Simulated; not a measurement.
# N8Be4Si4, PBE: a self-consistent calculation at fixed positions

Program: an electronic-structure code (development build), plane waves with its own PAW datasets. The cell is strained, with displaced atoms. It was generated, and needn't be a real material.

## Input

Lengths are in Å, energies in eV and positions fractional. Keys for the starting density, mixing and convergence are left out.

```yaml
crystal:
  lattice:
    - [4.860096, -0.04255, 0.077807]
    - [-0.049133, 6.031873, -0.13837]
    - [0.07307, -0.112535, 4.606032]
  atoms:
    - { symbol: "N", position: [0.078832, 0.108661, 0.359252] }
    - { symbol: "N", position: [0.907353, 0.873399, 0.876639] }
    - { symbol: "N", position: [0.416182, 0.622868, 0.888383] }
    - { symbol: "N", position: [0.578724, 0.400517, 0.332737] }
    - { symbol: Be, position: [0.082492, 0.600948, 0.997939] }
    - { symbol: Be, position: [0.92687, 0.373391, 0.52042] }
    - { symbol: Be, position: [0.425056, 0.120764, 0.459632] }
    - { symbol: Be, position: [0.591259, 0.864291, 0.021377] }
    - { symbol: "N", position: [0.082183, 0.631715, 0.33887] }
    - { symbol: "N", position: [0.900238, 0.369936, 0.882039] }
    - { symbol: "N", position: [0.425306, 0.130302, 0.892086] }
    - { symbol: "N", position: [0.567765, 0.884603, 0.365305] }
    - { symbol: Si, position: [0.087087, 0.133227, 0.969984] }
    - { symbol: Si, position: [0.931538, 0.873435, 0.505541] }
    - { symbol: Si, position: [0.401438, 0.628747, 0.504843] }
    - { symbol: Si, position: [0.622062, 0.352127, 0.040084] }
kpoints:
  mp_grid: { grid: [4, 3, 4], shift: [0.0, 0.0, 0.0] }
magnetization:
  spin_polarized: false
scf:
  occupations: { method: gaussian, width: 0.2154 }
  lower_state_search: "off"
hamiltonian:
  pseudopotentials: { kind: paw }
  xc: pbe
basis:
  ecutwfc: 420
```

## Result

- Free energy: -5998.3382 eV per cell, -374.8961 eV per atom (its zero depends on the PAW datasets)
- Energy extrapolated to zero smearing: -5998.3382 eV per cell
- Valence electrons: 64
- k-points at the start of the run: 26
- Spin: not polarised

Electrons near each atom are the smooth valence density's integral over a sphere (radii in Å: N 1.02, Be 1.31, Si 1.40). The spheres may overlap, only waves up to 11 Å⁻¹ are summed, and the values aren't ionic charges.

| Atom | Electrons |
|---|---|
| N 1 | 5.24 |
| N 2 | 5.25 |
| N 3 | 5.14 |
| N 4 | 5.55 |
| Be 5 | 3.81 |
| Be 6 | 2.83 |
| Be 7 | 3.10 |
| Be 8 | 3.78 |
| N 9 | 5.29 |
| N 10 | 5.52 |
| N 11 | 5.25 |
| N 12 | 5.25 |
| Si 13 | 5.50 |
| Si 14 | 5.42 |
| Si 15 | 5.23 |
| Si 16 | 7.33 |

Long-wave Fourier components of the smooth valence density, as the integral over the cell of the density times exp(-iG·r), in electrons:

| h k l | d, Å | Re | Im |
|---|---|---|---|
| 0 1 0 | 6.026 | 0.16 | 0.34 |
| 1 0 0 | 4.858 | -0.31 | 0.49 |
| 0 0 1 | 4.601 | 2.98 | -2.88 |
| 1 -1 0 | 3.811 | 1.20 | -0.43 |
| 1 1 0 | 3.753 | 2.96 | -0.20 |
| 0 1 -1 | 3.742 | -1.42 | -3.81 |
| 0 1 1 | 3.577 | -0.73 | -2.39 |
| 1 0 1 | 3.394 | -1.10 | 1.90 |
| 1 0 -1 | 3.289 | 0.11 | 0.00 |
| 1 -1 1 | 3.017 | -1.85 | -0.83 |
| 0 2 0 | 3.013 | 1.23 | 0.03 |
| 1 1 -1 | 2.915 | 0.07 | 0.69 |
| 1 1 1 | 2.901 | -0.01 | -0.48 |
| 1 -1 -1 | 2.860 | 0.64 | -1.07 |

This state isn't known to be the ground state.
